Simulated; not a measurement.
# Al2Si4Cd4, PBE: a self-consistent calculation at fixed positions

Program: an electronic-structure code (development build), plane waves with its own PAW datasets. The cell is a known structure type with other elements put in, at an estimated volume. It was generated, and needn't be a real material.

## Input

Lengths are in Å, energies in eV and positions fractional. Keys for the starting density, mixing and convergence are left out.

```yaml
crystal:
  lattice:
    - [6.872816, 0.0, 0.0]
    - [0.0, 6.872816, 0.0]
    - [0.0, 0.0, 4.293351]
  atoms:
    - { symbol: Al, position: [0.0, 0.0, 0.0] }
    - { symbol: Al, position: [0.5, 0.5, 0.0] }
    - { symbol: Si, position: [0.376, 0.876, 0.0] }
    - { symbol: Si, position: [0.124, 0.376, 0.0] }
    - { symbol: Si, position: [0.624, 0.124, 0.0] }
    - { symbol: Si, position: [0.876, 0.624, 0.0] }
    - { symbol: Cd, position: [0.17689, 0.67689, 0.5] }
    - { symbol: Cd, position: [0.32311, 0.17689, 0.5] }
    - { symbol: Cd, position: [0.82311, 0.32311, 0.5] }
    - { symbol: Cd, position: [0.67689, 0.82311, 0.5] }
kpoints:
  mp_grid: { grid: [3, 3, 4], shift: [0.0, 0.0, 0.0] }
magnetization:
  spin_polarized: false
scf:
  occupations: { method: fermi_dirac }
  lower_state_search: "off"
hamiltonian:
  pseudopotentials: { kind: paw }
  xc: pbe
basis:
  ecutwfc: 420
```

## Result

- Free energy: -36633.1145 eV per cell, -3663.3115 eV per atom (its zero depends on the PAW datasets)
- Energy extrapolated to zero smearing: -36633.0455 eV per cell
- Valence electrons: 102
- k-points at the start of the run: 9
- Spin: not polarised

Electrons near each atom are the smooth valence density's integral over a sphere (radii in Å: Al 1.40, Si 1.40, Cd 1.40). The spheres may overlap, only waves up to 11 Å⁻¹ are summed, and the values aren't ionic charges.

| Atom | Electrons |
|---|---|
| Al 1 | 1.88 |
| Al 2 | 1.88 |
| Si 3 | 3.22 |
| Si 4 | 3.22 |
| Si 5 | 3.22 |
| Si 6 | 3.22 |
| Cd 7 | 18.70 |
| Cd 8 | 18.70 |
| Cd 9 | 18.70 |
| Cd 10 | 18.70 |

Long-wave Fourier components of the smooth valence density, as its integral over the cell times exp(-iG·r), in electrons:

| h k l | d, Å | Re | Im |
|---|---|---|---|
| 1 1 0 | 4.860 | -15.1 | 0.00 |
| 1 -1 0 | 4.860 | -15.1 | 0.00 |
| 0 0 1 | 4.293 | -53.5 | 0.00 |
| 0 2 0 | 3.436 | -33.9 | 0.00 |
| 2 0 0 | 3.436 | -33.9 | 0.00 |
| 1 1 1 | 3.218 | 9.74 | 0.00 |
| 1 1 -1 | 3.218 | 9.74 | 0.00 |
| 1 -1 1 | 3.218 | 9.74 | 0.00 |
| 1 -1 -1 | 3.218 | 9.74 | 0.00 |
| 1 2 0 | 3.074 | -35.8 | 0.00 |
| 1 -2 0 | 3.074 | 35.8 | 0.00 |
| 2 1 0 | 3.074 | 35.8 | 0.00 |
| 2 -1 0 | 3.074 | -35.8 | 0.00 |
| 0 2 1 | 2.683 | 30.6 | 0.00 |

This state isn't known to be the ground state.
